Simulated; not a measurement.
# O8Cs4Li2V2, a composed functional: a self-consistent calculation at fixed positions

Program: an electronic-structure code (development build), plane waves with its own PAW datasets. The cell is a known structure type with other elements put in, then strained and with its atoms displaced. It was generated, and needn't be a real material.

## Input

Lengths are in Å, energies in eV and positions fractional. Keys for the starting density, mixing and convergence are left out.

```yaml
crystal:
  lattice:
    - [6.125957, -0.026278, 0.206358]
    - [3.089129, -5.821144, 0.206002]
    - [-0.278456, 0.139423, -7.987284]
  atoms:
    - { symbol: O, position: [0.119261, 0.283645, 0.718733] }
    - { symbol: O, position: [0.879599, 0.709658, 0.215826] }
    - { symbol: O, position: [0.592665, 0.295506, 0.709361] }
    - { symbol: O, position: [0.413908, 0.70585, 0.219397] }
    - { symbol: Cs, position: [0.40417, 0.196474, 0.049869] }
    - { symbol: Cs, position: [0.59887, 0.801756, 0.554464] }
    - { symbol: O, position: [0.371143, 0.263518, 0.409315] }
    - { symbol: O, position: [0.646456, 0.717299, 0.916485] }
    - { symbol: Li, position: [0.810134, 0.391526, 0.823734] }
    - { symbol: Li, position: [0.208829, 0.593193, 0.333663] }
    - { symbol: O, position: [0.165324, 0.66083, 0.563731] }
    - { symbol: O, position: [0.827819, 0.342418, 0.089652] }
    - { symbol: Cs, position: [0.93837, 0.113073, 0.408068] }
    - { symbol: Cs, position: [0.070421, 0.874079, 0.897067] }
    - { symbol: V, position: [0.308003, 0.3714, 0.613793] }
    - { symbol: V, position: [0.689118, 0.629157, 0.111831] }
kpoints:
  mp_grid: { grid: [4, 3, 3], shift: [0.5, 0.5, 0.0] }
magnetization:
  spin_polarized: false
scf:
  occupations: { method: fermi_dirac }
  lower_state_search: "off"
hamiltonian:
  pseudopotentials: { kind: paw }
  xc: { exchange: r2scan, correlation: pbe }
basis:
  ecutwfc: 500
```

## Result

- Free energy: -33551.7907 eV per cell, -2096.9869 eV per atom (its zero depends on the PAW datasets)
- Energy extrapolated to zero smearing: -33551.7907 eV per cell
- Valence electrons: 116
- k-points at the start of the run: 18
- Spin: not polarised

Electrons near each atom are the smooth valence density's integral over a sphere (radii in Å: O 0.95, Cs 1.40, Li 1.40, V 1.40). The spheres may overlap, only waves up to 11 Å⁻¹ are summed, and the values aren't ionic charges.

| Atom | Electrons |
|---|---|
| O 1 | 5.71 |
| O 2 | 5.80 |
| O 3 | 5.75 |
| O 4 | 5.71 |
| Cs 5 | 6.73 |
| Cs 6 | 6.73 |
| O 7 | 5.73 |
| O 8 | 5.81 |
| Li 9 | 3.60 |
| Li 10 | 3.64 |
| O 11 | 5.75 |
| O 12 | 5.78 |
| Cs 13 | 6.73 |
| Cs 14 | 6.72 |
| V 15 | 14.46 |
| V 16 | 15.25 |

Long-wave Fourier components of the smooth valence density, as its integral over the cell times exp(-iG·r), in electrons:

| h k l | d, Å | Re | Im |
|---|---|---|---|
| 0 0 1 | 7.970 | -0.85 | -0.39 |
| 0 1 0 | 5.805 | -19.2 | 0.20 |
| 1 1 0 | 5.426 | -9.09 | -0.40 |
| 1 0 0 | 5.395 | -8.35 | 0.38 |
| 0 1 -1 | 4.772 | -16.0 | 11.5 |
| 1 1 -1 | 4.655 | 8.83 | -23.1 |
| 0 1 1 | 4.617 | 14.7 | 12.3 |
| 1 0 -1 | 4.562 | -11.0 | 22.1 |
| 1 0 1 | 4.379 | 10.4 | 23.5 |
| 1 1 1 | 4.333 | -10.2 | -23.1 |
| 0 0 2 | 3.985 | 2.72 | -20.3 |
| 0 1 -2 | 3.340 | 5.38 | -16.7 |
| 1 1 -2 | 3.336 | -2.64 | -7.45 |
| 1 2 0 | 3.281 | 17.8 | 0.41 |

This state isn't known to be the ground state.
